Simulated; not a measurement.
# Sn4Si2GeIn9, LDA: a self-consistent calculation at fixed positions

Program: an electronic-structure code (development build), plane waves with its own PAW datasets. The cell is a crystal's, with a point defect. It was generated, and needn't be a real material.

## Input

Lengths are in Å, energies in eV and positions fractional. Keys for the starting density, mixing and convergence are left out.

```yaml
crystal:
  lattice:
    - [-0.024638, -0.013858, 5.796464]
    - [5.951364, -6.01915, 2.88721]
    - [5.908306, 5.951453, -2.93759]
  atoms:
    - { symbol: Sn, position: [0.636709, 0.542096, 0.825023] }
    - { symbol: Sn, position: [0.132003, 0.205692, 0.465413] }
    - { symbol: Sn, position: [0.380839, 0.526551, 0.160091] }
    - { symbol: Sn, position: [0.860984, 0.841464, 0.529549] }
    - { symbol: Si, position: [0.243755, 0.971753, 0.008995] }
    - { symbol: Si, position: [0.753473, 0.969283, 0.021879] }
    - { symbol: Ge, position: [0.737101, 0.471827, 0.492998] }
    - { symbol: In, position: [0.276194, 0.491731, 0.495949] }
    - { symbol: In, position: [0.230855, 0.882816, 0.311414] }
    - { symbol: In, position: [0.038448, 0.736765, 0.852215] }
    - { symbol: In, position: [0.718506, 0.159381, 0.693262] }
    - { symbol: In, position: [0.853844, 0.31048, 0.105843] }
    - { symbol: In, position: [0.315317, 0.283824, 0.845888] }
    - { symbol: In, position: [0.40221, 0.84618, 0.693296] }
    - { symbol: In, position: [0.714194, 0.701446, 0.120413] }
    - { symbol: In, position: [0.568965, 0.161828, 0.311218] }
kpoints:
  mp_grid: { grid: [4, 2, 2], shift: [0.0, 0.0, 0.5] }
magnetization:
  spin_polarized: false
scf:
  occupations: { method: fermi_dirac }
  lower_state_search: "off"
hamiltonian:
  pseudopotentials: { kind: paw }
  xc: lda
basis:
  ecutwfc: 420
```

## Result

- Free energy: -78061.6450 eV per cell, -4878.8528 eV per atom (its zero depends on the PAW datasets)
- Energy extrapolated to zero smearing: -78061.4896 eV per cell
- Valence electrons: 195
- k-points at the start of the run: 8
- Spin: not polarised

Electrons near each atom are the smooth valence density's integral over a sphere (radii in Å: Sn 1.40, Si 1.40, Ge 1.40, In 1.40). The spheres may overlap, only waves up to 11 Å⁻¹ are summed, and the values aren't ionic charges.

| Atom | Electrons |
|---|---|
| Sn 1 | 12.28 |
| Sn 2 | 12.27 |
| Sn 3 | 12.20 |
| Sn 4 | 12.20 |
| Si 5 | 2.94 |
| Si 6 | 2.97 |
| Ge 7 | 12.74 |
| In 8 | 11.51 |
| In 9 | 11.39 |
| In 10 | 11.50 |
| In 11 | 11.40 |
| In 12 | 11.40 |
| In 13 | 11.37 |
| In 14 | 11.45 |
| In 15 | 11.49 |
| In 16 | 11.39 |

Long-wave Fourier components of the smooth valence density, as its integral over the cell times exp(-iG·r), in electrons:

| h k l | d, Å | Re | Im |
|---|---|---|---|
| 0 1 0 | 8.468 | -16.0 | 0.41 |
| 0 0 1 | 8.372 | -16.1 | 2.74 |
| 0 1 -1 | 5.978 | -3.04 | 7.44 |
| 0 1 1 | 5.929 | -15.2 | 9.56 |
| 1 1 -1 | 5.226 | 6.89 | 2.13 |
| 1 0 -1 | 5.225 | -1.20 | 5.34 |
| 1 0 0 | 5.206 | -12.2 | 7.53 |
| 1 1 0 | 5.190 | 13.2 | -1.50 |
| 0 2 0 | 4.234 | -14.1 | 6.45 |
| 0 0 2 | 4.186 | 1.87 | 0.40 |
| 1 2 -1 | 3.937 | 12.6 | -11.3 |
| 1 -1 -1 | 3.937 | -2.63 | -4.12 |
| 1 -1 0 | 3.936 | 10.2 | -11.4 |
| 1 1 -2 | 3.933 | -5.80 | 3.19 |

This state isn't known to be the ground state.
